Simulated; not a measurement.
# Tm2Fe6, r2SCAN: a self-consistent calculation at fixed positions

Program: an electronic-structure code (development build), plane waves with its own PAW datasets. The cell is a known structure type with other elements put in, at an estimated volume. It was generated, and needn't be a real material.

## Input

Lengths are in Å, energies in eV and positions fractional. Keys for the starting density, mixing and convergence are left out.

```yaml
crystal:
  lattice:
    - [4.550175, 0.0, 0.0]
    - [0.0, 4.550175, 0.0]
    - [0.0, 0.0, 4.550175]
  atoms:
    - { symbol: Tm, position: [0.0, 0.0, 0.0] }
    - { symbol: Tm, position: [0.5, 0.5, 0.5] }
    - { symbol: Fe, position: [0.25, 0.0, 0.5] }
    - { symbol: Fe, position: [0.5, 0.75, 0.0] }
    - { symbol: Fe, position: [0.75, 0.0, 0.5] }
    - { symbol: Fe, position: [0.5, 0.25, 0.0] }
    - { symbol: Fe, position: [0.0, 0.5, 0.75] }
    - { symbol: Fe, position: [0.0, 0.5, 0.25] }
kpoints:
  mp_grid: { grid: [4, 4, 4], shift: [0.5, 0.5, 0.5] }
magnetization:
  spin_polarized: false
scf:
  occupations: { method: gaussian, width: 0.0477 }
  lower_state_search: standard
hamiltonian:
  pseudopotentials: { kind: paw }
  xc: r2scan
basis:
  ecutwfc: 500
```

## Result

- Free energy: -52748.3238 eV per cell, -6593.5405 eV per atom (its zero depends on the PAW datasets)
- Energy extrapolated to zero smearing: -52748.3141 eV per cell
- Valence electrons: 142
- k-points at the start of the run: 4
- Spin: not polarised

Electrons near each atom are the smooth valence density's integral over a sphere (radii in Å: Tm 1.40, Fe 1.40). The spheres may overlap, only waves up to 11 Å⁻¹ are summed, and the values aren't ionic charges.

| Atom | Electrons |
|---|---|
| Tm 1 | 21.86 |
| Tm 2 | 21.86 |
| Fe 3 | 16.32 |
| Fe 4 | 16.32 |
| Fe 5 | 16.32 |
| Fe 6 | 16.32 |
| Fe 7 | 16.32 |
| Fe 8 | 16.32 |

Long-wave Fourier components of the smooth valence density, as the integral over the cell of the density times exp(-iG·r), in electrons:

| h k l | d, Å | Re | Im |
|---|---|---|---|
| 0 1 1 | 3.217 | 9.00 | 0.00 |
| 0 1 -1 | 3.217 | 9.00 | 0.00 |
| 1 0 1 | 3.217 | 9.00 | 0.00 |
| 1 0 -1 | 3.217 | 9.00 | 0.00 |
| 1 1 0 | 3.217 | 9.00 | 0.00 |
| 1 -1 0 | 3.217 | 9.00 | 0.00 |
| 0 0 2 | 2.275 | 44.8 | 0.00 |
| 0 2 0 | 2.275 | 44.8 | 0.00 |
| 2 0 0 | 2.275 | 44.8 | 0.00 |
| 0 1 2 | 2.035 | 34.0 | 0.00 |
| 0 1 -2 | 2.035 | 34.0 | 0.00 |
| 0 2 1 | 2.035 | -34.0 | 0.00 |
| 0 2 -1 | 2.035 | -34.0 | 0.00 |
| 1 0 2 | 2.035 | -34.0 | 0.00 |

This state isn't known to be the ground state. Spin polarisation was switched off, and a magnetic state may lie much lower.
